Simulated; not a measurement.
# Ru3Zr3Si3, PBE: a self-consistent calculation at fixed positions

Program: an electronic-structure code (development build), plane waves with its own PAW datasets. The cell matches entry 1527597 of the Crystallography Open Database, at 1.023 times its volume per atom.

## Input

Lengths are in Å, energies in eV and positions fractional. Keys for the starting density, mixing and convergence are left out.

```yaml
crystal:
  lattice:
    - [3.367007, 5.831827, 0.0]
    - [-3.367007, 5.831827, 0.0]
    - [0.0, 0.0, 3.699285]
  atoms:
    - { symbol: Ru, position: [0.248, 0.752, 0.0] }
    - { symbol: Ru, position: [0.752, 0.0, 0.0] }
    - { symbol: Ru, position: [0.0, 0.248, 0.0] }
    - { symbol: Zr, position: [0.58, 0.42, 0.5] }
    - { symbol: Zr, position: [0.42, 0.0, 0.5] }
    - { symbol: Zr, position: [0.0, 0.58, 0.5] }
    - { symbol: Si, position: [0.0, 0.0, 0.5] }
    - { symbol: Si, position: [0.3333, 0.3334, 0.0] }
    - { symbol: Si, position: [0.6667, 0.6666, 0.0] }
kpoints:
  mp_grid: { grid: [3, 3, 5], shift: [0.0, 0.0, 0.0] }
magnetization:
  spin_polarized: false
scf:
  occupations: { method: fermi_dirac }
  lower_state_search: "off"
hamiltonian:
  pseudopotentials: { kind: paw }
  xc: pbe
basis:
  ecutwfc: 420
```

## Result

- Free energy: -32103.4417 eV per cell, -3567.0491 eV per atom (its zero depends on the PAW datasets)
- Energy extrapolated to zero smearing: -32103.3575 eV per cell
- Valence electrons: 96
- k-points at the start of the run: 12
- Spin: not polarised

Electrons near each atom are the smooth valence density's integral over a sphere (radii in Å: Ru 1.40, Zr 1.40, Si 1.40). The spheres may overlap, only waves up to 11 Å⁻¹ are summed, and the values aren't ionic charges.

| Atom | Electrons |
|---|---|
| Ru 1 | 15.29 |
| Ru 2 | 15.29 |
| Ru 3 | 15.29 |
| Zr 4 | 10.10 |
| Zr 5 | 10.10 |
| Zr 6 | 10.10 |
| Si 7 | 3.93 |
| Si 8 | 3.80 |
| Si 9 | 3.80 |

Long-wave Fourier components of the smooth valence density, as its integral over the cell times exp(-iG·r), in electrons:

| h k l | d, Å | Re | Im |
|---|---|---|---|
| 0 1 0 | 5.832 | 6.89 | 0.00 |
| 1 0 0 | 5.832 | 6.89 | 0.00 |
| 1 1 0 | 5.832 | 6.89 | 0.00 |
| 0 0 1 | 3.699 | 13.9 | 0.00 |
| 1 -1 0 | 3.367 | -14.1 | 8.97 |
| 1 2 0 | 3.367 | -14.1 | 8.97 |
| 2 1 0 | 3.367 | -14.1 | -8.97 |
| 0 1 1 | 3.124 | 12.5 | 0.00 |
| 0 1 -1 | 3.124 | 12.5 | 0.00 |
| 1 0 1 | 3.124 | 12.5 | 0.00 |
| 1 0 -1 | 3.124 | 12.5 | 0.00 |
| 1 1 1 | 3.124 | 12.5 | 0.00 |
| 1 1 -1 | 3.124 | 12.5 | 0.00 |
| 0 2 0 | 2.916 | 2.31 | 0.00 |

This state isn't known to be the ground state.
